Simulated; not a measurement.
# TeIPb, r2SCAN: a self-consistent calculation at fixed positions

Program: an electronic-structure code (development build), plane waves with its own PAW datasets. The cell is a known structure type with other elements put in, then strained and with its atoms displaced. It was generated, and needn't be a real material.

## Input

Lengths are in Å, energies in eV and positions fractional. Keys for the starting density, mixing and convergence are left out.

```yaml
crystal:
  lattice:
    - [4.183834, 0.009563, -0.001784]
    - [-2.083636, 3.676577, -0.005724]
    - [-0.002805, -0.012015, 6.571751]
  atoms:
    - { symbol: Te, position: [0.730761, 0.319544, 0.43073] }
    - { symbol: I, position: [0.291051, 0.599268, 0.745001] }
    - { symbol: Pb, position: [0.176171, 0.172297, 0.046374] }
kpoints:
  mp_grid: { grid: [5, 5, 3], shift: [0.0, 0.5, 0.0] }
magnetization:
  spin_polarized: false
scf:
  occupations: { method: fermi_dirac, width: 0.0412 }
  lower_state_search: "off"
hamiltonian:
  pseudopotentials: { kind: paw }
  xc: r2scan
basis:
  ecutwfc: 500
```

## Result

- Free energy: -26442.3250 eV per cell, -8814.1083 eV per atom (its zero depends on the PAW datasets)
- Energy extrapolated to zero smearing: -26442.3152 eV per cell
- Valence electrons: 47
- k-points at the start of the run: 38
- Spin: not polarised

Electrons near each atom are the smooth valence density's integral over a sphere (radii in Å: Te 1.40, I 1.40, Pb 1.40). The spheres may overlap, only waves up to 11 Å⁻¹ are summed, and the values aren't ionic charges.

| Atom | Electrons |
|---|---|
| Te 1 | 14.03 |
| I 2 | 15.19 |
| Pb 3 | 12.02 |

Long-wave Fourier components of the smooth valence density, as its integral over the cell times exp(-iG·r), in electrons:

| h k l | d, Å | Re | Im |
|---|---|---|---|
| 0 0 1 | 6.572 | -1.84 | 5.50 |
| 0 1 0 | 3.681 | -9.92 | -10.9 |
| 1 0 0 | 3.645 | -0.29 | -8.36 |
| 1 -1 0 | 3.631 | -4.50 | 4.89 |
| 0 0 2 | 3.286 | 2.42 | 2.68 |
| 0 1 -1 | 3.217 | 19.7 | 9.20 |
| 0 1 1 | 3.207 | -4.40 | -6.74 |
| 1 0 -1 | 3.191 | -7.79 | -12.1 |
| 1 0 1 | 3.184 | 17.0 | -18.6 |
| 1 -1 1 | 3.179 | 3.06 | 1.69 |
| 1 -1 -1 | 3.176 | 27.3 | 6.74 |
| 0 1 -2 | 2.456 | 4.35 | -9.98 |
| 0 1 2 | 2.447 | 9.69 | -17.3 |
| 1 0 -2 | 2.443 | 12.8 | 10.4 |

This state isn't known to be the ground state.
